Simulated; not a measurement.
# Se8In3, B3LYP5: a self-consistent calculation at fixed positions

Program: an electronic-structure code (development build), plane waves with its own PAW datasets. The system is an isolated atom, molecule or cluster in a periodic box.

## Input

Lengths are in Å, energies in eV and positions fractional. Keys for the starting density, mixing and convergence are left out.

```yaml
crystal:
  lattice:
    - [14.025088, 0.0, 0.0]
    - [0.0, 14.025088, 0.0]
    - [0.0, 0.0, 14.025088]
  atoms:
    - { symbol: Se, position: [0.319115654, 0.59578183, 0.382261639] }
    - { symbol: Se, position: [0.40421817, 0.319115654, 0.382261639] }
    - { symbol: Se, position: [0.319115654, 0.40421817, 0.617738361] }
    - { symbol: Se, position: [0.680884346, 0.40421817, 0.382261639] }
    - { symbol: Se, position: [0.59578183, 0.680884346, 0.382261639] }
    - { symbol: In, position: [0.5, 0.5, 0.264523277] }
    - { symbol: In, position: [0.5, 0.5, 0.5] }
    - { symbol: Se, position: [0.59578183, 0.319115654, 0.617738361] }
    - { symbol: Se, position: [0.40421817, 0.680884346, 0.617738361] }
    - { symbol: Se, position: [0.680884346, 0.59578183, 0.617738361] }
    - { symbol: In, position: [0.5, 0.5, 0.735476723] }
kpoints:
  mp_grid: { grid: [1, 1, 1], shift: [0, 0, 0] }
magnetization:
  spin_polarized: false
scf:
  occupations: { method: fermi_dirac, width: 0.0159 }
hamiltonian:
  pseudopotentials: { kind: paw }
  xc: b3lyp5
basis:
  ecutwfc: 420
```

## Result

- Free energy: -60609.6657 eV per cell, -5509.9696 eV per atom (its zero depends on the PAW datasets)
- Valence electrons: 167
- k-points at the start of the run: 1
- Spin: not polarised

Electrons near each atom are the smooth valence density's integral over a sphere (radii in Å: Se 1.40, In 1.40). The spheres may overlap, only waves up to 11 Å⁻¹ are summed, and the values aren't ionic charges.

| Atom | Electrons |
|---|---|
| Se 1 | 14.53 |
| Se 2 | 14.53 |
| Se 3 | 14.53 |
| Se 4 | 14.53 |
| Se 5 | 14.53 |
| In 6 | 11.17 |
| In 7 | 11.05 |
| Se 8 | 14.53 |
| Se 9 | 14.53 |
| Se 10 | 14.53 |
| In 11 | 11.17 |

Long-wave Fourier components of the smooth valence density, as its integral over the cell times exp(-iG·r), in electrons:

| h k l | d, Å | Re | Im |
|---|---|---|---|
| 0 0 1 | 14.025 | -108 | 0.00 |
| 0 1 0 | 14.025 | -115 | 0.00 |
| 1 0 0 | 14.025 | -115 | 0.00 |
| 0 1 1 | 9.917 | 70.9 | 0.00 |
| 0 1 -1 | 9.917 | 70.9 | 0.00 |
| 1 0 1 | 9.917 | 70.9 | 0.00 |
| 1 0 -1 | 9.917 | 70.9 | 0.00 |
| 1 1 0 | 9.917 | 78.7 | 0.00 |
| 1 -1 0 | 9.917 | 78.7 | 0.00 |
| 1 1 1 | 8.097 | -44.7 | 0.00 |
| 1 1 -1 | 8.097 | -44.7 | 0.00 |
| 1 -1 1 | 8.097 | -44.7 | 0.00 |
| 1 -1 -1 | 8.097 | -44.7 | 0.00 |
| 0 0 2 | 7.013 | -0.15 | 0.00 |

This state isn't known to be the ground state.
